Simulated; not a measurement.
# SnNbRh, a composed functional: a self-consistent calculation at fixed positions

Program: an electronic-structure code (development build), plane waves with its own PAW datasets. The cell is strained, with displaced atoms. It was generated, and needn't be a real material.

## Input

Lengths are in Å, energies in eV and positions fractional. Keys for the starting density, mixing and convergence are left out.

```yaml
crystal:
  lattice:
    - [-0.027698, 3.07103, 3.287361]
    - [3.030677, 0.020535, 3.239129]
    - [3.112311, 3.104432, -0.0611]
  atoms:
    - { symbol: Sn, position: [0.207915, 0.295663, 0.263371] }
    - { symbol: Nb, position: [0.982233, 0.012994, 0.985854] }
    - { symbol: Rh, position: [0.525487, 0.476676, 0.502916] }
kpoints:
  mp_grid: { grid: [5, 5, 5], shift: [0.5, 0.5, 0.0] }
magnetization:
  spin_polarized: false
scf:
  occupations: { method: cold, width: 0.1984 }
  lower_state_search: "off"
hamiltonian:
  pseudopotentials: { kind: paw }
  xc: { exchange: slater, correlation: lyp }
basis:
  ecutwfc: 420
```

## Result

- Free energy: -16438.0686 eV per cell, -5479.3562 eV per atom (its zero depends on the PAW datasets)
- Energy extrapolated to zero smearing: -16438.0603 eV per cell
- Valence electrons: 44
- k-points at the start of the run: 63
- Spin: not polarised

Electrons near each atom are the smooth valence density's integral over a sphere (radii in Å: Sn 1.40, Nb 1.40, Rh 1.40). The spheres may overlap, only waves up to 11 Å⁻¹ are summed, and the values aren't ionic charges.

| Atom | Electrons |
|---|---|
| Sn 1 | 12.77 |
| Nb 2 | 11.20 |
| Rh 3 | 16.20 |

Long-wave Fourier components of the smooth valence density, as the integral over the cell of the density times exp(-iG·r), in electrons:

| h k l | d, Å | Re | Im |
|---|---|---|---|
| 0 0 1 | 3.702 | -5.08 | -8.55 |
| 1 0 0 | 3.647 | -1.64 | -6.21 |
| 1 1 1 | 3.611 | -3.25 | 10.7 |
| 0 1 0 | 3.576 | -6.76 | -11.4 |
| 1 1 0 | 3.292 | 10.0 | 0.27 |
| 0 1 1 | 3.084 | 9.90 | 4.53 |
| 1 0 1 | 3.077 | 9.21 | -2.09 |
| 1 0 -1 | 2.290 | 18.4 | 1.07 |
| 0 1 -1 | 2.252 | 18.1 | -0.71 |
| 2 1 1 | 2.244 | 18.1 | 0.50 |
| 1 2 1 | 2.213 | 17.5 | -1.23 |
| 1 1 2 | 2.197 | 17.6 | -0.58 |
| 1 -1 0 | 2.159 | 16.1 | 1.58 |
| 1 1 -1 | 1.985 | -2.57 | -5.29 |

This state isn't known to be the ground state.
